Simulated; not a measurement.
# O6Pb2TeCo, PBE +U: a self-consistent calculation at fixed positions

Program: an electronic-structure code (development build), plane waves with its own PAW datasets. The cell is a known structure type with other elements put in, then strained and with its atoms displaced. It was generated, and needn't be a real material.

## Input

Lengths are in Å, energies in eV and positions fractional. Keys for the starting density, mixing and convergence are left out.

```yaml
crystal:
  lattice:
    - [0.088434, 3.990094, 3.837215]
    - [4.208276, 0.087084, 3.838565]
    - [4.303682, 4.08685, -0.008322]
  atoms:
    - { symbol: O, position: [0.73366, 0.273378, 0.240391], spin: 0.0 }
    - { symbol: O, position: [0.265391, 0.780277, 0.255158], spin: 0.0 }
    - { symbol: O, position: [0.239378, 0.737514, 0.750905], spin: 0.0 }
    - { symbol: O, position: [0.76944, 0.207198, 0.745726], spin: 0.0 }
    - { symbol: O, position: [0.251583, 0.220005, 0.774168], spin: 0.0 }
    - { symbol: O, position: [0.749857, 0.770114, 0.220677], spin: 0.0 }
    - { symbol: Pb, position: [0.238035, 0.235736, 0.252085], spin: 0.0 }
    - { symbol: Pb, position: [0.785723, 0.753603, 0.799399], spin: 0.0 }
    - { symbol: Te, position: [0.486609, 0.49623, 0.486145], spin: 0.0 }
    - { symbol: Co, position: [0.042481, 0.959132, 0.018525], spin: 3.0 }
kpoints:
  mp_grid: { grid: [4, 4, 4], shift: [0.0, 0.0, 0.5] }
magnetization:
  spin_polarized: true
scf:
  occupations: { method: fermi_dirac }
hamiltonian:
  pseudopotentials: { kind: paw }
  xc: pbe
  hubbard:
    projectors: all-electron-ortho-atomic
    sites: [{ species: Co, l: d, u_eff: 3.7 }]
    double_counting: amf
basis:
  ecutwfc: 420
```

## Result

- Free energy: -39318.3298 eV per cell, -3931.8330 eV per atom (its zero depends on the PAW datasets)
- Energy extrapolated to zero smearing: -39318.3261 eV per cell
- Valence electrons: 97
- k-points at the start of the run: 32
- Spin: collinear
- Total spin moment of the cell: about 1.0 μB

Electrons near each atom are the smooth valence density's integral over a sphere (radii in Å: O 0.95, Pb 1.40, Te 1.40, Co 1.39). The spheres may overlap, only waves up to 11 Å⁻¹ are summed, and the values aren't ionic charges. The spin moments are the program's own, from other spheres that don't overlap.

| Atom | Electrons | Spin moment, μB |
|---|---|---|
| O 1 | 5.65 | 0.01 |
| O 2 | 5.85 | 0.01 |
| O 3 | 5.63 | 0.00 |
| O 4 | 5.59 | 0.02 |
| O 5 | 5.75 | 0.01 |
| O 6 | 5.70 | 0.03 |
| Pb 7 | 11.79 | 0.00 |
| Pb 8 | 11.95 | 0.00 |
| Te 9 | 14.85 | 0.01 |
| Co 10 | 17.20 | 0.77 |

Eigenvalues of the Hubbard occupation matrices (spin up; spin down):

- Co 10 3d: 0.19 0.94 0.97 0.98 0.99; 0.10 0.18 0.96 0.98 0.99

Long-wave Fourier components of the smooth valence density, as its integral over the cell times exp(-iG·r), in electrons:

| h k l | d, Å | Re | Im |
|---|---|---|---|
| 0 0 1 | 4.700 | 7.27 | -3.06 |
| 1 1 1 | 4.686 | -7.84 | -2.60 |
| 0 1 0 | 4.562 | 6.07 | 3.64 |
| 1 0 0 | 4.560 | 4.95 | -4.95 |
| 0 1 1 | 4.208 | 16.6 | 6.61 |
| 1 0 1 | 3.992 | 16.5 | 3.26 |
| 1 1 0 | 3.842 | 16.5 | 1.29 |
| 1 1 2 | 2.963 | 24.1 | -4.80 |
| 1 0 -1 | 2.840 | 26.0 | -1.88 |
| 1 2 1 | 2.835 | 23.8 | 0.05 |
| 1 -1 0 | 2.834 | 24.7 | -7.12 |
| 0 1 -1 | 2.772 | 24.9 | 5.48 |
| 2 1 1 | 2.765 | 22.5 | -2.94 |
| 0 1 2 | 2.537 | -0.90 | -0.11 |

This state isn't known to be the ground state.
